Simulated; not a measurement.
# B2N4Li6, r2SCAN: a self-consistent calculation at fixed positions

Program: an electronic-structure code (development build), plane waves with its own PAW datasets. The cell is a known structure type with other elements put in, at an estimated volume, with no exact symmetry. It was generated, and needn't be a real material.

## Input

Lengths are in Å, energies in eV and positions fractional. Keys for the starting density, mixing and convergence are left out.

```yaml
crystal:
  lattice:
    - [4.78440553, 0.00899938, 0.01222946]
    - [0.00899938, 4.84606048, 0.01225049]
    - [0.01385051, 0.01387454, 5.37210852]
  atoms:
    - { symbol: B, position: [0.017595, 0.993659, 0.005065] }
    - { symbol: B, position: [0.499458, 0.472058, 0.489156] }
    - { symbol: "N", position: [0.310758, 0.288193, 0.520631] }
    - { symbol: "N", position: [0.194228, 0.794825, 0.0] }
    - { symbol: "N", position: [0.71201, 0.703956, 0.513843] }
    - { symbol: "N", position: [0.796314, 0.208321, 0.006988] }
    - { symbol: Li, position: [0.982967, 0.493708, 0.228086] }
    - { symbol: Li, position: [0.993451, 0.508275, 0.752843] }
    - { symbol: Li, position: [0.500892, 0.021334, 0.25444] }
    - { symbol: Li, position: [0.499427, 0.987418, 0.767054] }
    - { symbol: Li, position: [0.005151, 0.018061, 0.497971] }
    - { symbol: Li, position: [0.512167, 0.490114, 0.989405] }
kpoints:
  mp_grid: { grid: [4, 4, 4], shift: [0.5, 0.5, 0.0] }
magnetization:
  spin_polarized: false
scf:
  occupations: { method: fermi_dirac }
  lower_state_search: "off"
hamiltonian:
  pseudopotentials: { kind: paw }
  xc: r2scan
basis:
  ecutwfc: 500
```

## Result

- Free energy: -3093.1377 eV per cell, -257.7615 eV per atom (its zero depends on the PAW datasets)
- Energy extrapolated to zero smearing: -3093.1377 eV per cell
- Valence electrons: 44
- k-points at the start of the run: 32
- Spin: not polarised

Electrons near each atom are the smooth valence density's integral over a sphere (radii in Å: B 1.15, N 1.02, Li 1.40). The spheres may overlap, only waves up to 11 Å⁻¹ are summed, and the values aren't ionic charges.

| Atom | Electrons |
|---|---|
| B 1 | 4.20 |
| B 2 | 4.08 |
| N 3 | 5.19 |
| N 4 | 5.19 |
| N 5 | 4.90 |
| N 6 | 4.99 |
| Li 7 | 3.09 |
| Li 8 | 3.12 |
| Li 9 | 3.04 |
| Li 10 | 3.10 |
| Li 11 | 2.98 |
| Li 12 | 3.03 |

Long-wave Fourier components of the smooth valence density, as its integral over the cell times exp(-iG·r), in electrons:

| h k l | d, Å | Re | Im |
|---|---|---|---|
| 0 0 1 | 5.372 | 0.58 | 0.73 |
| 0 1 0 | 4.846 | 0.05 | -0.84 |
| 1 0 0 | 4.784 | 0.07 | 0.58 |
| 0 1 1 | 3.607 | 2.61 | 0.07 |
| 0 1 -1 | 3.589 | 3.85 | 0.89 |
| 1 0 1 | 3.582 | 4.72 | -0.42 |
| 1 0 -1 | 3.564 | 3.78 | 0.40 |
| 1 1 0 | 3.411 | 0.06 | 0.16 |
| 1 -1 0 | 3.398 | 0.01 | -2.06 |
| 1 1 1 | 2.889 | 12.4 | -1.10 |
| 1 -1 1 | 2.872 | -13.2 | 0.86 |
| 1 -1 -1 | 2.872 | -12.9 | -0.81 |
| 1 1 -1 | 2.870 | 12.3 | 0.53 |
| 0 0 2 | 2.686 | 11.1 | -1.23 |

This state isn't known to be the ground state.
